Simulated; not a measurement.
# Ba2Cd2Bi2F2, r2SCAN0: a self-consistent calculation at fixed positions

Program: an electronic-structure code (development build), plane waves with its own PAW datasets. The cell is a known structure type with other elements put in, then strained and with its atoms displaced. It was generated, and needn't be a real material.

## Input

Lengths are in Å, energies in eV and positions fractional. Keys for the starting density, mixing and convergence are left out.

```yaml
crystal:
  lattice:
    - [4.802807, 0.072686, -0.074061]
    - [0.072686, 4.693948, 0.111029]
    - [-0.157528, 0.236159, 10.032752]
  atoms:
    - { symbol: Ba, position: [0.235419, 0.26681, 0.354214] }
    - { symbol: Ba, position: [0.749736, 0.751672, 0.640356] }
    - { symbol: Cd, position: [0.235972, 0.75568, 0.998447] }
    - { symbol: Cd, position: [0.744914, 0.253655, 0.00085] }
    - { symbol: Bi, position: [0.276208, 0.250632, 0.814486] }
    - { symbol: Bi, position: [0.74276, 0.751898, 0.17926] }
    - { symbol: F, position: [0.252163, 0.746137, 0.495439] }
    - { symbol: F, position: [0.740411, 0.235282, 0.50052] }
kpoints:
  mp_grid: { grid: [3, 3, 1], shift: [0, 0, 0] }
magnetization:
  spin_polarized: false
scf:
  occupations: { method: methfessel_paxton, width: 0.0115 }
hamiltonian:
  pseudopotentials: { kind: paw }
  xc: r2scan0
basis:
  ecutwfc: 500
```

## Result

The hybrid ran on the mesh above. Its free energy and density were then corrected to a 4×4×2 mesh, by adding the change that an r2SCAN run showed between the two meshes.

- Free energy: -54910.7666 eV per cell, -6863.8458 eV per atom (its zero depends on the PAW datasets)
- Valence electrons: 104
- k-points at the start of the run: 5
- Spin: not polarised

Electrons near each atom are the smooth valence density's integral over a sphere (radii in Å: Ba 1.40, Cd 1.40, Bi 1.40, F 0.96). The spheres may overlap, only waves up to 11 Å⁻¹ are summed, and the values aren't ionic charges.

| Atom | Electrons |
|---|---|
| Ba 1 | 7.28 |
| Ba 2 | 7.29 |
| Cd 3 | 18.67 |
| Cd 4 | 18.69 |
| Bi 5 | 12.99 |
| Bi 6 | 13.01 |
| F 7 | 6.74 |
| F 8 | 6.74 |

Long-wave Fourier components of the smooth valence density, as its integral over the cell times exp(-iG·r), in electrons:

| h k l | d, Å | Re | Im |
|---|---|---|---|
| 0 0 1 | 10.021 | 25.2 | -0.04 |
| 0 0 2 | 5.010 | 28.8 | -0.21 |
| 1 0 0 | 4.799 | -1.38 | 0.21 |
| 0 1 0 | 4.688 | 0.15 | 0.06 |
| 1 0 -1 | 4.384 | -10.9 | 1.95 |
| 0 1 1 | 4.327 | 11.2 | 0.56 |
| 1 0 1 | 4.275 | 11.1 | -1.25 |
| 0 1 -1 | 4.170 | -10.8 | -0.17 |
| 1 0 -2 | 3.523 | -21.7 | 1.15 |
| 0 1 2 | 3.508 | 22.3 | 0.24 |
| 1 0 2 | 3.411 | 24.0 | 0.43 |
| 1 1 0 | 3.408 | 14.6 | 3.18 |
| 0 1 -2 | 3.344 | -19.7 | 1.35 |
| 0 0 3 | 3.340 | 7.47 | -0.88 |

This state isn't known to be the ground state.
